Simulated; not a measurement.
# SrSe, r2SCAN: a self-consistent calculation at fixed positions

Program: an electronic-structure code (development build), plane waves with its own PAW datasets. The cell matches entry 9008729 of the Crystallography Open Database, at 0.983 times its volume per atom.

## Input

Lengths are in Å, energies in eV and positions fractional. Keys for the starting density, mixing and convergence are left out.

```yaml
crystal:
  lattice:
    - [0.0, 3.097314, 3.097314]
    - [3.097314, 0.0, 3.097314]
    - [3.097314, 3.097314, 0.0]
  atoms:
    - { symbol: Sr, position: [0.0, 0.0, 0.0] }
    - { symbol: Se, position: [0.5, 0.5, 0.5] }
kpoints:
  mp_grid: { grid: [5, 5, 5], shift: [0.0, 0.0, 0.0] }
magnetization:
  spin_polarized: false
scf:
  occupations: { method: fermi_dirac, width: 0.0582 }
  lower_state_search: "off"
hamiltonian:
  pseudopotentials: { kind: paw }
  xc: r2scan
basis:
  ecutwfc: 500
```

## Result

- Free energy: -9037.9857 eV per cell, -4518.9929 eV per atom (its zero depends on the PAW datasets)
- Energy extrapolated to zero smearing: -9037.9857 eV per cell
- Valence electrons: 26
- k-points at the start of the run: 10
- Spin: not polarised

Electrons near each atom are the smooth valence density's integral over a sphere (radii in Å: Sr 1.40, Se 1.40). The spheres may overlap, only waves up to 11 Å⁻¹ are summed, and the values aren't ionic charges.

| Atom | Electrons |
|---|---|
| Sr 1 | 8.04 |
| Se 2 | 15.19 |

Long-wave Fourier components of the smooth valence density, as its integral over the cell times exp(-iG·r), in electrons:

| h k l | d, Å | Re | Im |
|---|---|---|---|
| 0 0 1 | 3.576 | -6.64 | 0.00 |
| 0 1 0 | 3.576 | -6.64 | 0.00 |
| 1 0 0 | 3.576 | -6.64 | 0.00 |
| 1 1 1 | 3.576 | -6.64 | 0.00 |
| 0 1 1 | 3.097 | 16.0 | 0.00 |
| 1 0 1 | 3.097 | 16.0 | 0.00 |
| 1 1 0 | 3.097 | 16.0 | 0.00 |
| 0 1 -1 | 2.190 | 11.3 | 0.00 |
| 1 0 -1 | 2.190 | 11.3 | 0.00 |
| 1 1 2 | 2.190 | 11.3 | 0.00 |
| 1 2 1 | 2.190 | 11.3 | 0.00 |
| 1 -1 0 | 2.190 | 11.3 | 0.00 |
| 2 1 1 | 2.190 | 11.3 | 0.00 |
| 0 1 2 | 1.868 | -5.22 | 0.00 |

This state isn't known to be the ground state.
